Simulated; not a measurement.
# Cu4Sc4O8, PBE +U: a self-consistent calculation at fixed positions

Program: an electronic-structure code (development build), plane waves with its own PAW datasets. The cell matches entry 4000161 of the Crystallography Open Database, at 1.048 times its volume per atom.

## Input

Lengths are in Å, energies in eV and positions fractional. Keys for the starting density, mixing and convergence are left out.

```yaml
crystal:
  lattice:
    - [1.63377023, 2.82976947, 0.0]
    - [4.9013107, -2.82976947, 0.0]
    - [0.0, 0.0, 11.58309733]
  atoms:
    - { symbol: Cu, position: [0.0, 0.3333, 0.25] }
    - { symbol: Cu, position: [0.5, 0.8333, 0.25] }
    - { symbol: Cu, position: [0.49995, 0.16665, 0.75] }
    - { symbol: Cu, position: [0.99995, 0.66665, 0.75] }
    - { symbol: Sc, position: [0.0, 0.0, 0.0] }
    - { symbol: Sc, position: [0.5, 0.5, 0.0] }
    - { symbol: Sc, position: [0.0, 0.0, 0.5] }
    - { symbol: Sc, position: [0.5, 0.5, 0.5] }
    - { symbol: O, position: [0.0, 0.3333, 0.0895] }
    - { symbol: O, position: [0.5, 0.8333, 0.0895] }
    - { symbol: O, position: [0.49995, 0.16665, 0.5895] }
    - { symbol: O, position: [0.99995, 0.66665, 0.5895] }
    - { symbol: O, position: [0.0, 0.3333, 0.4105] }
    - { symbol: O, position: [0.5, 0.8333, 0.4105] }
    - { symbol: O, position: [5.0e-05, 0.66665, 0.9105] }
    - { symbol: O, position: [0.50005, 0.16665, 0.9105] }
kpoints:
  mp_grid: { grid: [6, 3, 2], shift: [0.5, 0.0, 0.0] }
magnetization:
  spin_polarized: true
scf:
  occupations: { method: fermi_dirac }
hamiltonian:
  pseudopotentials: { kind: paw }
  xc: pbe
  hubbard:
    projectors: all-electron-ortho-atomic
    sites: [{ species: Cu, l: d, u_eff: 1.36 }]
total_charge: 2
basis:
  ecutwfc: 420
```

## Result

- Free energy: -39617.1137 eV per cell, -2476.0696 eV per atom (its zero depends on the PAW datasets)
- Energy extrapolated to zero smearing: -39617.0166 eV per cell
- Valence electrons: 166
- k-points at the start of the run: 18
- Spin: collinear
- Total spin moment of the cell: about 1.8 μB

Electrons near each atom are the smooth valence density's integral over a sphere (radii in Å: Cu 1.40, Sc 1.40, O 0.95). The spheres may overlap, only waves up to 11 Å⁻¹ are summed, and the values aren't ionic charges. The spin moments are the program's own, from other spheres that don't overlap.

| Atom | Electrons | Spin moment, μB |
|---|---|---|
| Cu 1 | 18.66 | 0.32 |
| Cu 2 | 18.66 | 0.32 |
| Cu 3 | 18.66 | 0.32 |
| Cu 4 | 18.66 | 0.32 |
| Sc 5 | 9.74 | 0.00 |
| Sc 6 | 9.74 | 0.00 |
| Sc 7 | 9.74 | 0.00 |
| Sc 8 | 9.74 | 0.00 |
| O 9 | 5.69 | 0.04 |
| O 10 | 5.69 | 0.04 |
| O 11 | 5.69 | 0.04 |
| O 12 | 5.69 | 0.04 |
| O 13 | 5.69 | 0.04 |
| O 14 | 5.69 | 0.04 |
| O 15 | 5.69 | 0.04 |
| O 16 | 5.69 | 0.04 |

Long-wave Fourier components of the smooth valence density, as its integral over the cell times exp(-iG·r), in electrons:

| h k l | d, Å | Re | Im |
|---|---|---|---|
| 0 0 2 | 5.792 | -13.9 | 0.00 |
| 0 0 4 | 2.896 | 59.2 | 0.00 |
| 0 2 0 | 2.830 | -21.7 | -0.01 |
| 1 1 0 | 2.830 | -21.7 | -0.01 |
| 1 -1 0 | 2.830 | -21.7 | 0.00 |
| 0 2 1 | 2.749 | 63.6 | 0.02 |
| 0 2 -1 | 2.749 | -63.6 | -0.02 |
| 1 1 1 | 2.749 | -63.6 | -0.02 |
| 1 1 -1 | 2.749 | 63.6 | 0.02 |
| 1 -1 1 | 2.749 | 63.6 | 0.00 |
| 1 -1 -1 | 2.749 | -63.7 | 0.00 |
| 0 2 2 | 2.542 | 41.4 | 0.01 |
| 0 2 -2 | 2.542 | 41.4 | 0.01 |
| 1 1 2 | 2.542 | 41.4 | 0.01 |

This state isn't known to be the ground state.
